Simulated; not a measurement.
# Nb2La3N6, LDA: a self-consistent calculation at fixed positions

Program: an electronic-structure code (development build), plane waves with its own PAW datasets. The cell is strained, with displaced atoms. It was generated, and needn't be a real material.

## Input

Lengths are in Å, energies in eV and positions fractional. Keys for the starting density, mixing and convergence are left out.

```yaml
crystal:
  lattice:
    - [-0.030387, 4.015283, 0.019133]
    - [4.050857, -0.030387, -0.044317]
    - [2.119965, 1.945074, -10.030813]
  atoms:
    - { symbol: Nb, position: [0.407312, 0.401174, 0.204941] }
    - { symbol: Nb, position: [0.583289, 0.577718, 0.790767] }
    - { symbol: La, position: [0.016955, 0.025522, 0.00034] }
    - { symbol: La, position: [0.826474, 0.83532, 0.381132] }
    - { symbol: La, position: [0.164561, 0.187375, 0.645435] }
    - { symbol: "N", position: [0.309195, 0.26834, 0.400662] }
    - { symbol: "N", position: [0.725544, 0.721744, 0.589605] }
    - { symbol: "N", position: [0.878069, 0.398197, 0.167854] }
    - { symbol: "N", position: [0.440132, 0.893609, 0.182673] }
    - { symbol: "N", position: [0.063479, 0.576403, 0.853717] }
    - { symbol: "N", position: [0.536089, 0.072522, 0.845098] }
kpoints:
  mp_grid: { grid: [5, 5, 2], shift: [0.0, 0.5, 0.0] }
magnetization:
  spin_polarized: false
scf:
  occupations: { method: fermi_dirac }
  lower_state_search: "off"
hamiltonian:
  pseudopotentials: { kind: paw }
  xc: lda
basis:
  ecutwfc: 420
```

## Result

- Free energy: -29371.0410 eV per cell, -2670.0946 eV per atom (its zero depends on the PAW datasets)
- Energy extrapolated to zero smearing: -29370.9963 eV per cell
- Valence electrons: 89
- k-points at the start of the run: 26
- Spin: not polarised

Electrons near each atom are the smooth valence density's integral over a sphere (radii in Å: Nb 1.40, La 1.40, N 1.02). The spheres may overlap, only waves up to 11 Å⁻¹ are summed, and the values aren't ionic charges.

| Atom | Electrons |
|---|---|
| Nb 1 | 12.25 |
| Nb 2 | 11.92 |
| La 3 | 8.37 |
| La 4 | 8.44 |
| La 5 | 8.29 |
| N 6 | 4.83 |
| N 7 | 4.93 |
| N 8 | 4.98 |
| N 9 | 4.93 |
| N 10 | 4.88 |
| N 11 | 4.92 |

Long-wave Fourier components of the smooth valence density, as its integral over the cell times exp(-iG·r), in electrons:

| h k l | d, Å | Re | Im |
|---|---|---|---|
| 0 0 1 | 10.016 | 5.11 | 0.09 |
| 0 0 2 | 5.008 | -15.7 | 1.26 |
| 0 1 1 | 3.986 | -6.31 | -2.87 |
| 0 1 0 | 3.953 | -4.58 | -2.12 |
| 1 0 0 | 3.944 | -6.12 | 0.05 |
| 1 0 1 | 3.929 | -4.00 | -0.23 |
| 0 1 2 | 3.497 | 8.60 | 2.75 |
| 1 0 -1 | 3.455 | 3.85 | -2.60 |
| 0 1 -1 | 3.430 | 4.24 | -0.76 |
| 1 0 2 | 3.427 | 12.5 | 0.70 |
| 0 0 3 | 3.339 | -11.7 | 1.18 |
| 0 1 3 | 2.880 | 15.2 | -1.93 |
| 1 -1 0 | 2.873 | 17.6 | -0.99 |
| 1 0 -2 | 2.849 | 15.5 | 1.45 |

This state isn't known to be the ground state.
